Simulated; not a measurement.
# Cr2O2Br, B3LYP: a self-consistent calculation at fixed positions

Program: an electronic-structure code (development build), plane waves with its own PAW datasets. The cell is a crystal's, with a point defect. It was generated, and needn't be a real material.

## Input

Lengths are in Å, energies in eV and positions fractional. Keys for the starting density, mixing and convergence are left out.

```yaml
crystal:
  lattice:
    - [3.925843, 0.001264, -0.129361]
    - [0.001057, 3.356207, -0.016508]
    - [-0.279953, -0.0427, 8.522763]
  atoms:
    - { symbol: Cr, position: [0.259023, 0.269454, 0.094809] }
    - { symbol: Cr, position: [0.741757, 0.762088, 0.891966] }
    - { symbol: O, position: [0.263444, 0.762768, 0.960061] }
    - { symbol: O, position: [0.731148, 0.253435, 0.013484] }
    - { symbol: Br, position: [0.729858, 0.207136, 0.662951] }
kpoints:
  mp_grid: { grid: [3, 4, 1], shift: [0, 0, 0] }
magnetization:
  spin_polarized: false
scf:
  occupations: { method: fermi_dirac }
hamiltonian:
  pseudopotentials: { kind: paw }
  xc: b3lyp
basis:
  ecutwfc: 420
```

## Result

The hybrid ran on the mesh above. Its free energy and density were then corrected to a 5×5×2 mesh, by adding the change that a BLYP run showed between the two meshes.

- Free energy: -10696.3403 eV per cell, -2139.2681 eV per atom (its zero depends on the PAW datasets)
- Valence electrons: 47
- k-points at the start of the run: 7
- Spin: not polarised

Electrons near each atom are the smooth valence density's integral over a sphere (radii in Å: Cr 1.40, O 0.95, Br 1.40). The spheres may overlap, only waves up to 11 Å⁻¹ are summed, and the values aren't ionic charges.

| Atom | Electrons |
|---|---|
| Cr 1 | 13.32 |
| Cr 2 | 13.62 |
| O 3 | 5.73 |
| O 4 | 5.77 |
| Br 5 | 6.12 |

Long-wave Fourier components of the smooth valence density, as its integral over the cell times exp(-iG·r), in electrons:

| h k l | d, Å | Re | Im |
|---|---|---|---|
| 0 0 1 | 8.509 | 29.2 | 7.33 |
| 0 0 2 | 4.254 | 14.4 | -1.85 |
| 1 0 0 | 3.920 | -2.72 | 4.06 |
| 1 0 -1 | 3.652 | 12.2 | -1.91 |
| 1 0 1 | 3.474 | -15.0 | -2.69 |
| 0 1 0 | 3.356 | 0.76 | -3.53 |
| 0 1 -1 | 3.133 | 9.67 | -1.07 |
| 0 1 1 | 3.111 | -10.8 | 2.79 |
| 1 0 -2 | 2.982 | 11.3 | -2.63 |
| 0 0 3 | 2.836 | 4.13 | 1.12 |
| 1 0 2 | 2.793 | -12.9 | -1.99 |
| 0 1 -2 | 2.648 | 20.4 | -2.02 |
| 0 1 2 | 2.622 | -20.8 | 0.48 |
| 1 1 0 | 2.549 | -6.83 | 2.23 |

A later search on this cell and these settings reached a state 50 meV per atom lower, so the state above isn't the ground state.
